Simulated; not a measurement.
# NdMn3Cu, r2SCAN: a self-consistent calculation at fixed positions

Program: an electronic-structure code (development build), plane waves with its own PAW datasets. The cell is a crystal's, with a point defect. It was generated, and needn't be a real material.

## Input

Lengths are in Å, energies in eV and positions fractional. Keys for the starting density, mixing and convergence are left out.

```yaml
crystal:
  lattice:
    - [0.032414, 3.932877, 0.006977]
    - [4.084325, 0.032414, -0.177607]
    - [2.274966, 1.974137, -4.972784]
  atoms:
    - { symbol: Nd, position: [0.12668, 0.114353, 0.739645] }
    - { symbol: Mn, position: [0.497451, 0.52095, 0.949302] }
    - { symbol: Mn, position: [0.857246, 0.363969, 0.243717] }
    - { symbol: Cu, position: [0.399703, 0.883806, 0.240373] }
    - { symbol: Mn, position: [0.784633, 0.757071, 0.483046] }
kpoints:
  mp_grid: { grid: [5, 5, 4], shift: [0.0, 0.0, 0.5] }
magnetization:
  spin_polarized: false
scf:
  occupations: { method: fermi_dirac }
  lower_state_search: standard
hamiltonian:
  pseudopotentials: { kind: paw }
  xc: r2scan
basis:
  ecutwfc: 500
```

## Result

- Free energy: -25682.3931 eV per cell, -5136.4786 eV per atom (its zero depends on the PAW datasets)
- Energy extrapolated to zero smearing: -25682.1647 eV per cell
- Valence electrons: 78
- k-points at the start of the run: 50
- Spin: not polarised

Electrons near each atom are the smooth valence density's integral over a sphere (radii in Å: Nd 1.40, Mn 1.40, Cu 1.40). The spheres may overlap, only waves up to 11 Å⁻¹ are summed, and the values aren't ionic charges.

| Atom | Electrons |
|---|---|
| Nd 1 | 11.60 |
| Mn 2 | 14.79 |
| Mn 3 | 14.77 |
| Cu 4 | 18.94 |
| Mn 5 | 14.99 |

Long-wave Fourier components of the smooth valence density, as its integral over the cell times exp(-iG·r), in electrons:

| h k l | d, Å | Re | Im |
|---|---|---|---|
| 0 0 1 | 4.873 | 0.30 | -17.1 |
| 0 1 1 | 3.880 | -3.65 | -11.2 |
| 1 0 0 | 3.653 | -8.93 | 5.14 |
| 0 1 0 | 3.645 | -0.75 | 9.55 |
| 1 0 1 | 3.641 | -7.52 | -4.07 |
| 1 1 1 | 2.852 | 1.93 | 1.11 |
| 1 -1 0 | 2.806 | 1.57 | 0.30 |
| 0 1 2 | 2.656 | -17.9 | 5.22 |
| 1 1 2 | 2.526 | -3.32 | 32.1 |
| 1 0 -1 | 2.510 | -15.2 | -14.4 |
| 1 -1 -1 | 2.501 | -2.60 | -26.2 |
| 1 0 2 | 2.499 | -6.52 | 8.11 |
| 0 1 -1 | 2.438 | -14.3 | -4.22 |
| 0 0 2 | 2.437 | -10.6 | 4.33 |

This state isn't known to be the ground state.
